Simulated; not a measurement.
# KF3Co, a composed functional: a self-consistent calculation at fixed positions

Program: an electronic-structure code (development build), plane waves with its own PAW datasets. The cell matches entry 2310428 of the Crystallography Open Database, at 1.029 times its volume per atom.

## Input

Lengths are in Å, energies in eV and positions fractional. Keys for the starting density, mixing and convergence are left out.

```yaml
crystal:
  lattice:
    - [4.109859, 0.0, 0.0]
    - [0.0, 4.109859, 0.0]
    - [0.0, 0.0, 4.109859]
  atoms:
    - { symbol: K, position: [0.0, 0.0, 0.0] }
    - { symbol: F, position: [0.0, 0.5, 0.5] }
    - { symbol: F, position: [0.5, 0.0, 0.5] }
    - { symbol: F, position: [0.5, 0.5, 0.0] }
    - { symbol: Co, position: [0.5, 0.5, 0.5] }
kpoints:
  mp_grid: { grid: [3, 3, 3], shift: [0, 0, 0] }
magnetization:
  spin_polarized: false
scf:
  occupations: { method: fermi_dirac }
hamiltonian:
  pseudopotentials: { kind: paw }
  xc: { preset: r2scan0, exx: 0.111 }
basis:
  ecutwfc: 500
```

## Result

The hybrid ran on the mesh above. Its free energy and density were then corrected to a 5×5×5 mesh, by adding the change that an r2SCAN run showed between the two meshes.

- Free energy: -9104.0106 eV per cell, -1820.8021 eV per atom (its zero depends on the PAW datasets)
- Valence electrons: 47
- k-points at the start of the run: 4
- Spin: not polarised

Electrons near each atom are the smooth valence density's integral over a sphere (radii in Å: K 1.40, F 0.96, Co 1.39). The spheres may overlap, only waves up to 11 Å⁻¹ are summed, and the values aren't ionic charges.

| Atom | Electrons |
|---|---|
| K 1 | 7.80 |
| F 2 | 6.72 |
| F 3 | 6.72 |
| F 4 | 6.72 |
| Co 5 | 16.41 |

Long-wave Fourier components of the smooth valence density, as its integral over the cell times exp(-iG·r), in electrons:

| h k l | d, Å | Re | Im |
|---|---|---|---|
| 0 0 1 | 4.110 | -13.9 | 0.00 |
| 0 1 0 | 4.110 | -13.9 | 0.00 |
| 1 0 0 | 4.110 | -13.9 | 0.00 |
| 0 1 1 | 2.906 | 11.7 | 0.00 |
| 0 1 -1 | 2.906 | 11.7 | 0.00 |
| 1 0 1 | 2.906 | 11.7 | 0.00 |
| 1 0 -1 | 2.906 | 11.7 | 0.00 |
| 1 1 0 | 2.906 | 11.7 | 0.00 |
| 1 -1 0 | 2.906 | 11.7 | 0.00 |
| 1 1 1 | 2.373 | 7.07 | 0.00 |
| 1 1 -1 | 2.373 | 7.07 | 0.00 |
| 1 -1 1 | 2.373 | 7.07 | 0.00 |
| 1 -1 -1 | 2.373 | 7.07 | 0.00 |
| 0 0 2 | 2.055 | 25.3 | 0.00 |

This state isn't known to be the ground state.
